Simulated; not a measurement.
# Cu4Si2Mg2S8, r2SCAN: a self-consistent calculation at fixed positions

Program: an electronic-structure code (development build), plane waves with its own PAW datasets. The cell is a slab in vacuum. It was generated, and needn't be a real material.

## Input

Lengths are in Å, energies in eV and positions fractional. Keys for the starting density, mixing and convergence are left out.

```yaml
crystal:
  lattice:
    - [7.389409, 0.0, 0.0]
    - [0.061982, 6.330797, 0.0]
    - [0.0, 0.0, 21.00399529]
  atoms:
    - { symbol: Cu, position: [0.245602, 0.188781, 0.40468491] }
    - { symbol: Cu, position: [0.236759, 0.835009, 0.5475981] }
    - { symbol: Cu, position: [0.741827, 0.179699, 0.4073212] }
    - { symbol: Cu, position: [0.73312, 0.840377, 0.5458706] }
    - { symbol: Si, position: [0.994409, 0.333463, 0.5474612] }
    - { symbol: Si, position: [0.495637, 0.684213, 0.41288288] }
    - { symbol: Mg, position: [0.001599, 0.648373, 0.40795978] }
    - { symbol: Mg, position: [0.500839, 0.354073, 0.54565354] }
    - { symbol: S, position: [0.229258, 0.180363, 0.58330726] }
    - { symbol: S, position: [0.272986, 0.840289, 0.44470471] }
    - { symbol: S, position: [0.757459, 0.177182, 0.5836333] }
    - { symbol: S, position: [0.732896, 0.837305, 0.44187929] }
    - { symbol: S, position: [0.998021, 0.31038, 0.45057082] }
    - { symbol: S, position: [0.486823, 0.698139, 0.59531509] }
    - { symbol: S, position: [0.981971, 0.642653, 0.57882098] }
    - { symbol: S, position: [0.504321, 0.375513, 0.43712461] }
kpoints:
  mp_grid: { grid: [3, 3, 1], shift: [0.0, 0.5, 0.0] }
magnetization:
  spin_polarized: false
scf:
  occupations: { method: methfessel_paxton, width: 0.0308 }
  lower_state_search: "off"
hamiltonian:
  pseudopotentials: { kind: paw }
  xc: r2scan
efield:
  axis: 3
  dipole_correction: true
  amplitude: 0.298
basis:
  ecutwfc: 500
```

## Result

- Free energy: -38908.6226 eV per cell, -2431.7889 eV per atom (its zero depends on the PAW datasets)
- Energy extrapolated to zero smearing: -38908.6227 eV per cell
- Valence electrons: 152
- k-points at the start of the run: 5
- Spin: not polarised

Electrons near each atom are the smooth valence density's integral over a sphere (radii in Å: Cu 1.40, Si 1.40, Mg 1.40, S 1.32). The spheres may overlap, only waves up to 11 Å⁻¹ are summed, and the values aren't ionic charges.

| Atom | Electrons |
|---|---|
| Cu 1 | 18.54 |
| Cu 2 | 18.80 |
| Cu 3 | 18.64 |
| Cu 4 | 18.83 |
| Si 5 | 4.28 |
| Si 6 | 4.12 |
| Mg 7 | 9.00 |
| Mg 8 | 9.31 |
| S 9 | 5.49 |
| S 10 | 5.67 |
| S 11 | 5.49 |
| S 12 | 5.65 |
| S 13 | 5.76 |
| S 14 | 5.33 |
| S 15 | 5.50 |
| S 16 | 5.71 |

Long-wave Fourier components of the smooth valence density, as its integral over the cell times exp(-iG·r), in electrons:

| h k l | d, Å | Re | Im |
|---|---|---|---|
| 0 0 1 | 21.004 | -135 | -9.64 |
| 0 0 2 | 10.502 | 89.0 | 13.3 |
| 1 0 0 | 7.389 | -1.53 | 0.36 |
| 0 0 3 | 7.001 | -31.0 | -7.69 |
| 1 0 1 | 6.970 | 1.64 | -4.42 |
| 1 0 -1 | 6.970 | 1.81 | 3.33 |
| 0 1 0 | 6.331 | 18.9 | -2.07 |
| 0 1 1 | 6.061 | -35.6 | -2.06 |
| 0 1 -1 | 6.061 | 1.51 | 0.40 |
| 1 0 2 | 6.043 | -2.37 | 7.72 |
| 1 0 -2 | 6.043 | -2.30 | -5.79 |
| 0 1 2 | 5.422 | 43.9 | 9.35 |
| 0 1 -2 | 5.422 | -19.7 | 7.20 |
| 0 0 4 | 5.251 | -21.1 | -6.55 |

This state isn't known to be the ground state.
